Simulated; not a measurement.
# Ca2Sn2I6, r2SCAN: a self-consistent calculation at fixed positions

Program: an electronic-structure code (development build), plane waves with its own PAW datasets. The cell is a known structure type with other elements put in, at an estimated volume. It was generated, and needn't be a real material.

## Input

Lengths are in Å, energies in eV and positions fractional. Keys for the starting density, mixing and convergence are left out.

```yaml
crystal:
  lattice:
    - [3.339659, -2.389196, -6.040103]
    - [0.0, 4.106272, -6.040103]
    - [4.646867, 2.389196, 6.040103]
  atoms:
    - { symbol: Ca, position: [0.367, 0.367, 0.101] }
    - { symbol: Ca, position: [0.633, 0.633, 0.899] }
    - { symbol: Sn, position: [0.1553, 0.1553, 0.4659] }
    - { symbol: Sn, position: [0.8447, 0.8447, 0.5341] }
    - { symbol: I, position: [0.553, 0.96, 0.713] }
    - { symbol: I, position: [0.2, 0.553, 0.713] }
    - { symbol: I, position: [0.96, 0.2, 0.713] }
    - { symbol: I, position: [0.447, 0.04, 0.287] }
    - { symbol: I, position: [0.8, 0.447, 0.287] }
    - { symbol: I, position: [0.04, 0.8, 0.287] }
kpoints:
  mp_grid: { grid: [3, 3, 3], shift: [0.0, 0.0, 0.5] }
magnetization:
  spin_polarized: false
scf:
  occupations: { method: fermi_dirac, width: 0.0874 }
  lower_state_search: "off"
hamiltonian:
  pseudopotentials: { kind: paw }
  xc: r2scan
basis:
  ecutwfc: 500
```

## Result

- Free energy: -60888.0328 eV per cell, -6088.8033 eV per atom (its zero depends on the PAW datasets)
- Energy extrapolated to zero smearing: -60887.9198 eV per cell
- Valence electrons: 150
- k-points at the start of the run: 6
- Spin: not polarised

Electrons near each atom are the smooth valence density's integral over a sphere (radii in Å: Ca 1.40, Sn 1.40, I 1.40). The spheres may overlap, only waves up to 11 Å⁻¹ are summed, and the values aren't ionic charges.

| Atom | Electrons |
|---|---|
| Ca 1 | 8.42 |
| Ca 2 | 8.42 |
| Sn 3 | 12.65 |
| Sn 4 | 12.65 |
| I 5 | 15.29 |
| I 6 | 15.29 |
| I 7 | 15.29 |
| I 8 | 15.29 |
| I 9 | 15.29 |
| I 10 | 15.29 |

Long-wave Fourier components of the smooth valence density, as its integral over the cell times exp(-iG·r), in electrons:

| h k l | d, Å | Re | Im |
|---|---|---|---|
| 0 0 1 | 6.783 | -31.1 | 0.00 |
| 0 1 0 | 6.040 | 12.1 | 0.00 |
| 1 0 0 | 6.040 | 12.1 | 0.00 |
| 1 1 -1 | 6.040 | 12.1 | 0.00 |
| 0 1 -1 | 5.372 | -22.5 | 0.00 |
| 1 0 -1 | 5.372 | -22.5 | 0.00 |
| 1 1 0 | 5.372 | -22.5 | 0.00 |
| 0 1 1 | 3.964 | -20.5 | 0.00 |
| 1 0 1 | 3.964 | -20.5 | 0.00 |
| 1 1 -2 | 3.964 | -20.5 | 0.00 |
| 1 2 -1 | 3.652 | -0.55 | 0.00 |
| 1 -1 0 | 3.652 | -0.55 | 0.00 |
| 2 1 -1 | 3.652 | -0.55 | 0.00 |
| 0 1 -2 | 3.422 | 6.49 | 0.00 |

This state isn't known to be the ground state.
